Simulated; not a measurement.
# Cr2O6Ni2, a composed functional: a self-consistent calculation at fixed positions

Program: an electronic-structure code (development build), plane waves with its own PAW datasets. The cell is a known structure type with other elements put in, at an estimated volume. It was generated, and needn't be a real material.

## Input

Lengths are in Å, energies in eV and positions fractional. Keys for the starting density, mixing and convergence are left out.

```yaml
crystal:
  lattice:
    - [4.85068898, 0.0, 0.0]
    - [-2.42534499, 4.20082053, 0.0]
    - [0.0, 0.0, 4.14173596]
  atoms:
    - { symbol: Cr, position: [0.3333, 0.6667, 0.25] }
    - { symbol: Cr, position: [0.6666, 0.3333, 0.75] }
    - { symbol: O, position: [0.15, 0.85, 0.725] }
    - { symbol: O, position: [0.3, 0.15, 0.225] }
    - { symbol: O, position: [0.15, 0.3, 0.725] }
    - { symbol: O, position: [0.85, 0.15, 0.225] }
    - { symbol: O, position: [0.7, 0.85, 0.725] }
    - { symbol: O, position: [0.85, 0.7, 0.225] }
    - { symbol: Ni, position: [0.0, 0.0, 0.0275] }
    - { symbol: Ni, position: [0.0, 0.0, 0.5275] }
kpoints:
  mp_grid: { grid: [4, 4, 4], shift: [0.0, 0.0, 0.5] }
magnetization:
  spin_polarized: false
scf:
  occupations: { method: fermi_dirac }
  lower_state_search: "off"
hamiltonian:
  pseudopotentials: { kind: paw }
  xc: { exchange: { b88: 0.85, pbe: 0.15 }, correlation: lda }
basis:
  ecutwfc: 420
```

## Result

- Free energy: -21999.6654 eV per cell, -2199.9665 eV per atom (its zero depends on the PAW datasets)
- Energy extrapolated to zero smearing: -21999.3725 eV per cell
- Valence electrons: 100
- k-points at the start of the run: 20
- Spin: not polarised

Electrons near each atom are the smooth valence density's integral over a sphere (radii in Å: Cr 1.40, O 0.95, Ni 1.38). The spheres may overlap, only waves up to 11 Å⁻¹ are summed, and the values aren't ionic charges.

| Atom | Electrons |
|---|---|
| Cr 1 | 12.75 |
| Cr 2 | 12.75 |
| O 3 | 6.11 |
| O 4 | 6.11 |
| O 5 | 6.11 |
| O 6 | 6.11 |
| O 7 | 6.11 |
| O 8 | 6.11 |
| Ni 9 | 24.28 |
| Ni 10 | 24.28 |

Long-wave Fourier components of the smooth valence density, as the integral over the cell of the density times exp(-iG·r), in electrons:

| h k l | d, Å | Re | Im |
|---|---|---|---|
| 0 1 0 | 4.201 | 28.3 | 0.00 |
| 1 -1 0 | 4.201 | 28.3 | 0.00 |
| 1 0 0 | 4.201 | 28.3 | 0.00 |
| 0 1 1 | 2.949 | 10.1 | -0.98 |
| 0 1 -1 | 2.949 | -10.1 | -0.98 |
| 1 0 1 | 2.949 | -10.1 | 0.98 |
| 1 0 -1 | 2.949 | 10.1 | 0.99 |
| 1 -1 1 | 2.949 | 10.1 | -0.98 |
| 1 -1 -1 | 2.949 | -10.1 | -0.99 |
| 1 -2 0 | 2.425 | 33.0 | 0.01 |
| 1 1 0 | 2.425 | 33.0 | 0.01 |
| 2 -1 0 | 2.425 | 33.0 | 0.01 |
| 0 2 0 | 2.100 | 5.34 | 0.00 |
| 2 -2 0 | 2.100 | 5.35 | 0.00 |

This state isn't known to be the ground state. Spin polarisation was switched off, and a magnetic state may lie much lower.
